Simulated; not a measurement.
# Cl8BiAg3, PBE: a self-consistent calculation at fixed positions

Program: an electronic-structure code (development build), plane waves with its own PAW datasets. The cell is a known structure type with other elements put in, then strained and with its atoms displaced. It was generated, and needn't be a real material.

## Input

Lengths are in Å, energies in eV and positions fractional. Keys for the starting density, mixing and convergence are left out.

```yaml
crystal:
  lattice:
    - [6.740644, -0.053078, 0.089272]
    - [0.937574, 6.468852, 0.064045]
    - [1.021264, 0.122388, 6.913659]
  atoms:
    - { symbol: Cl, position: [0.498191, 0.231426, 0.941292] }
    - { symbol: Cl, position: [0.48938, 0.776575, 0.075634] }
    - { symbol: Cl, position: [0.843878, 0.196913, 0.50627] }
    - { symbol: Cl, position: [0.164163, 0.806145, 0.494234] }
    - { symbol: Cl, position: [0.679214, 0.743599, 0.438964] }
    - { symbol: Cl, position: [0.274349, 0.274028, 0.574685] }
    - { symbol: Bi, position: [0.987951, 0.500214, 0.495953] }
    - { symbol: Ag, position: [0.99941, 0.990251, 0.019849] }
    - { symbol: Ag, position: [0.666602, 0.234316, 0.183542] }
    - { symbol: Ag, position: [0.332256, 0.782901, 0.843453] }
    - { symbol: Cl, position: [0.13371, 0.474894, 0.172475] }
    - { symbol: Cl, position: [0.86553, 0.549531, 0.777528] }
kpoints:
  mp_grid: { grid: [3, 3, 3], shift: [0.5, 0.0, 0.5] }
magnetization:
  spin_polarized: false
scf:
  occupations: { method: fermi_dirac }
  lower_state_search: "off"
hamiltonian:
  pseudopotentials: { kind: paw }
  xc: pbe
basis:
  ecutwfc: 420
```

## Result

- Free energy: -43803.0491 eV per cell, -3650.2541 eV per atom (its zero depends on the PAW datasets)
- Energy extrapolated to zero smearing: -43803.0445 eV per cell
- Valence electrons: 128
- k-points at the start of the run: 14
- Spin: not polarised

Electrons near each atom are the smooth valence density's integral over a sphere (radii in Å: Cl 1.28, Bi 1.40, Ag 1.40). The spheres may overlap, only waves up to 11 Å⁻¹ are summed, and the values aren't ionic charges.

| Atom | Electrons |
|---|---|
| Cl 1 | 6.27 |
| Cl 2 | 6.39 |
| Cl 3 | 6.29 |
| Cl 4 | 6.22 |
| Cl 5 | 6.20 |
| Cl 6 | 6.25 |
| Bi 7 | 13.46 |
| Ag 8 | 17.81 |
| Ag 9 | 18.04 |
| Ag 10 | 18.19 |
| Cl 11 | 6.25 |
| Cl 12 | 6.57 |

Long-wave Fourier components of the smooth valence density, as its integral over the cell times exp(-iG·r), in electrons:

| h k l | d, Å | Re | Im |
|---|---|---|---|
| 0 0 1 | 6.898 | 12.8 | -3.40 |
| 1 0 0 | 6.599 | 11.4 | -0.23 |
| 0 1 0 | 6.474 | 2.72 | 1.68 |
| 1 0 1 | 5.184 | 6.78 | -4.27 |
| 1 1 0 | 4.954 | 20.3 | -1.68 |
| 0 1 1 | 4.785 | 4.29 | 1.28 |
| 0 1 -1 | 4.658 | 44.7 | 3.70 |
| 1 0 -1 | 4.439 | -32.4 | -3.69 |
| 1 -1 0 | 4.348 | -26.6 | -1.76 |
| 1 1 1 | 4.312 | 48.3 | -2.58 |
| 1 -1 1 | 3.825 | 7.89 | -0.83 |
| 1 1 -1 | 3.787 | 14.7 | 6.37 |
| 1 -1 -1 | 3.547 | 3.28 | -1.15 |
| 0 0 2 | 3.449 | 20.7 | -3.64 |

This state isn't known to be the ground state.
